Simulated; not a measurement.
# Ce2N2, PBE +U: a self-consistent calculation at fixed positions

Program: an electronic-structure code (development build), plane waves with its own PAW datasets. The cell matches entry 9008612 of the Crystallography Open Database, at 1.047 times its volume per atom.

## Input

Lengths are in Å, energies in eV and positions fractional. Keys for the starting density, mixing and convergence are left out.

```yaml
crystal:
  lattice:
    - [2.54419968, 2.54419968, 5.08839935]
    - [-2.54419968, 2.54419968, 0.0]
    - [2.54419968, 2.54419968, 0.0]
  atoms:
    - { symbol: Ce, position: [0.0, 0.0, 0.0], spin: 1.0 }
    - { symbol: Ce, position: [0.5, 0.5, 0.0], spin: -1.0 }
    - { symbol: "N", position: [0.0, 0.5, 0.5], spin: 0.0 }
    - { symbol: "N", position: [0.5, 0.0, 0.5], spin: 0.0 }
kpoints:
  mp_grid: { grid: [4, 5, 6], shift: [0.0, 0.0, 0.5] }
magnetization:
  spin_polarized: true
scf:
  occupations: { method: fermi_dirac, width: 0.1488 }
hamiltonian:
  pseudopotentials: { kind: paw }
  xc: pbe
  hubbard:
    projectors: all-electron-ortho-atomic
    sites: [{ species: Ce, l: f, u_eff: 6.02 }]
basis:
  ecutwfc: 420
```

## Result

- Free energy: -13922.4602 eV per cell, -3480.6151 eV per atom (its zero depends on the PAW datasets)
- Energy extrapolated to zero smearing: -13922.4347 eV per cell
- Valence electrons: 34
- k-points at the start of the run: 36
- Spin: collinear
- Total spin moment of the cell: about 0.0 μB

Electrons near each atom are the smooth valence density's integral over a sphere (radii in Å: Ce 1.40, N 1.02). The spheres may overlap, only waves up to 11 Å⁻¹ are summed, and the values aren't ionic charges. The spin moments are the program's own, from other spheres that don't overlap.

| Atom | Electrons | Spin moment, μB |
|---|---|---|
| Ce 1 | 9.46 | 0.93 |
| Ce 2 | 9.46 | -0.93 |
| N 3 | 4.82 | -0.02 |
| N 4 | 4.82 | 0.02 |

Long-wave Fourier components of the smooth valence density, as its integral over the cell times exp(-iG·r), in electrons:

| h k l | d, Å | Re | Im |
|---|---|---|---|
| 0 0 1 | 2.938 | 2.03 | 0.00 |
| 1 1 0 | 2.938 | 2.03 | 0.00 |
| 1 -1 0 | 2.938 | 2.03 | 0.00 |
| 2 0 1 | 2.938 | 2.03 | 0.00 |
| 1 1 1 | 2.544 | 12.7 | 0.00 |
| 1 -1 1 | 2.544 | 12.7 | 0.00 |
| 2 0 0 | 2.544 | 12.7 | 0.00 |
| 0 2 0 | 1.799 | 4.90 | 0.00 |
| 2 0 2 | 1.799 | 4.91 | 0.00 |
| 1 1 -1 | 1.799 | 4.91 | 0.00 |
| 1 -1 -1 | 1.799 | 4.91 | 0.00 |
| 3 1 1 | 1.799 | 4.91 | 0.00 |
| 3 -1 1 | 1.799 | 4.91 | 0.00 |
| 0 2 1 | 1.534 | -2.19 | 0.00 |

This state isn't known to be the ground state. An open f shell has many self-consistent states, and a run often ends in a higher one.
